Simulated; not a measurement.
# Tl2S4Cr2, r2SCAN +U: a self-consistent calculation at fixed positions

Program: an electronic-structure code (development build), plane waves with its own PAW datasets. The cell is a known structure type with other elements put in, at an estimated volume. It was generated, and needn't be a real material.

## Input

Lengths are in Å, energies in eV and positions fractional. Keys for the starting density, mixing and convergence are left out.

```yaml
crystal:
  lattice:
    - [1.84215852, 3.19071153, 0.0]
    - [-1.84215852, 3.19071153, 0.0]
    - [0.0, -4.25428203, 14.45410338]
  atoms:
    - { symbol: Tl, position: [0.0, 0.0, 0.0] }
    - { symbol: Tl, position: [0.0, 0.0, 0.5] }
    - { symbol: S, position: [0.142, 0.142, 0.213] }
    - { symbol: S, position: [0.142, 0.142, 0.713] }
    - { symbol: S, position: [0.26, 0.26, 0.39] }
    - { symbol: S, position: [0.26, 0.26, 0.89] }
    - { symbol: Cr, position: [0.858, 0.858, 0.287], spin: 3.0 }
    - { symbol: Cr, position: [0.858, 0.858, 0.787], spin: -3.0 }
kpoints:
  mp_grid: { grid: [6, 6, 2], shift: [0.0, 0.0, 0.0] }
magnetization:
  spin_polarized: true
scf:
  occupations: { method: cold, width: 0.0486 }
hamiltonian:
  pseudopotentials: { kind: paw }
  xc: r2scan
  hubbard:
    projectors: all-electron-ortho-atomic
    sites: [{ species: Cr, l: d, u_eff: 4.74 }]
basis:
  ecutwfc: 500
```

## Result

- Free energy: -33303.5541 eV per cell, -4162.9443 eV per atom (its zero depends on the PAW datasets)
- Energy extrapolated to zero smearing: -33303.5541 eV per cell
- Valence electrons: 78
- k-points at the start of the run: 26
- Spin: collinear
- Total spin moment of the cell: about 0.0 μB

Electrons near each atom are the smooth valence density's integral over a sphere (radii in Å: Tl 1.40, S 1.32, Cr 1.40). The spheres may overlap, only waves up to 11 Å⁻¹ are summed, and the values aren't ionic charges. The spin moments are the program's own, from other spheres that don't overlap.

| Atom | Electrons | Spin moment, μB |
|---|---|---|
| Tl 1 | 11.35 | 0.01 |
| Tl 2 | 11.35 | -0.01 |
| S 3 | 5.42 | -0.37 |
| S 4 | 5.42 | 0.37 |
| S 5 | 5.49 | -0.15 |
| S 6 | 5.49 | 0.15 |
| Cr 7 | 13.29 | 3.53 |
| Cr 8 | 13.29 | -3.53 |

Long-wave Fourier components of the smooth valence density, as the integral over the cell of the density times exp(-iG·r), in electrons:

| h k l | d, Å | Re | Im |
|---|---|---|---|
| 0 0 2 | 7.227 | -7.54 | 17.0 |
| 0 0 4 | 3.614 | 26.6 | -8.62 |
| 0 1 0 | 3.157 | 30.0 | 4.90 |
| 1 0 0 | 3.157 | 30.0 | 4.90 |
| 1 1 -2 | 3.157 | 30.0 | -4.92 |
| 0 1 -2 | 3.061 | 3.56 | -14.0 |
| 1 1 0 | 3.061 | 3.58 | 14.0 |
| 1 0 -2 | 3.061 | 3.56 | -14.0 |
| 1 1 -4 | 2.750 | -3.30 | 6.75 |
| 0 1 2 | 2.750 | -3.25 | -6.72 |
| 1 0 2 | 2.750 | -3.25 | -6.72 |
| 0 1 -4 | 2.570 | 5.26 | 16.4 |
| 1 0 -4 | 2.570 | 5.26 | 16.4 |
| 1 1 2 | 2.570 | 5.22 | -16.3 |

This state isn't known to be the ground state.
